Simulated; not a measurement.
# YbTe, r2SCAN: a self-consistent calculation at fixed positions

Program: an electronic-structure code (development build), plane waves with its own PAW datasets. The cell matches entry 1527816 of the Crystallography Open Database, at 1.048 times its volume per atom.

## Input

Lengths are in Å, energies in eV and positions fractional. Keys for the starting density, mixing and convergence are left out.

```yaml
crystal:
  lattice:
    - [0.0, 3.23504523, 3.23504523]
    - [3.23504523, 0.0, 3.23504523]
    - [3.23504523, 3.23504523, 0.0]
  atoms:
    - { symbol: Yb, position: [0.0, 0.0, 0.0] }
    - { symbol: Te, position: [0.5, 0.5, 0.5] }
kpoints:
  mp_grid: { grid: [5, 5, 5], shift: [0.0, 0.0, 0.0] }
magnetization:
  spin_polarized: false
scf:
  occupations: { method: fermi_dirac }
  lower_state_search: standard
hamiltonian:
  pseudopotentials: { kind: paw }
  xc: r2scan
basis:
  ecutwfc: 500
```

## Result

- Free energy: -20804.2687 eV per cell, -10402.1344 eV per atom (its zero depends on the PAW datasets)
- Energy extrapolated to zero smearing: -20804.2435 eV per cell
- Valence electrons: 40
- k-points at the start of the run: 10
- Spin: not polarised

Electrons near each atom are the smooth valence density's integral over a sphere (radii in Å: Yb 1.40, Te 1.40). The spheres may overlap, only waves up to 11 Å⁻¹ are summed, and the values aren't ionic charges.

| Atom | Electrons |
|---|---|
| Yb 1 | 21.96 |
| Te 2 | 14.25 |

Long-wave Fourier components of the smooth valence density, as its integral over the cell times exp(-iG·r), in electrons:

| h k l | d, Å | Re | Im |
|---|---|---|---|
| 0 0 1 | 3.736 | 7.19 | 0.00 |
| 0 1 0 | 3.736 | 7.19 | 0.00 |
| 1 0 0 | 3.736 | 7.19 | 0.00 |
| 1 1 1 | 3.736 | 7.19 | 0.00 |
| 0 1 1 | 3.235 | 27.2 | 0.00 |
| 1 0 1 | 3.235 | 27.2 | 0.00 |
| 1 1 0 | 3.235 | 27.2 | 0.00 |
| 1 2 1 | 2.288 | 20.7 | 0.00 |
| 2 1 1 | 2.288 | 20.7 | 0.00 |
| 0 1 -1 | 2.288 | 20.7 | 0.00 |
| 1 0 -1 | 2.288 | 20.7 | 0.00 |
| 1 1 2 | 2.288 | 20.7 | 0.00 |
| 1 -1 0 | 2.288 | 20.7 | 0.00 |
| 0 1 2 | 1.951 | 6.02 | 0.00 |

This state isn't known to be the ground state.
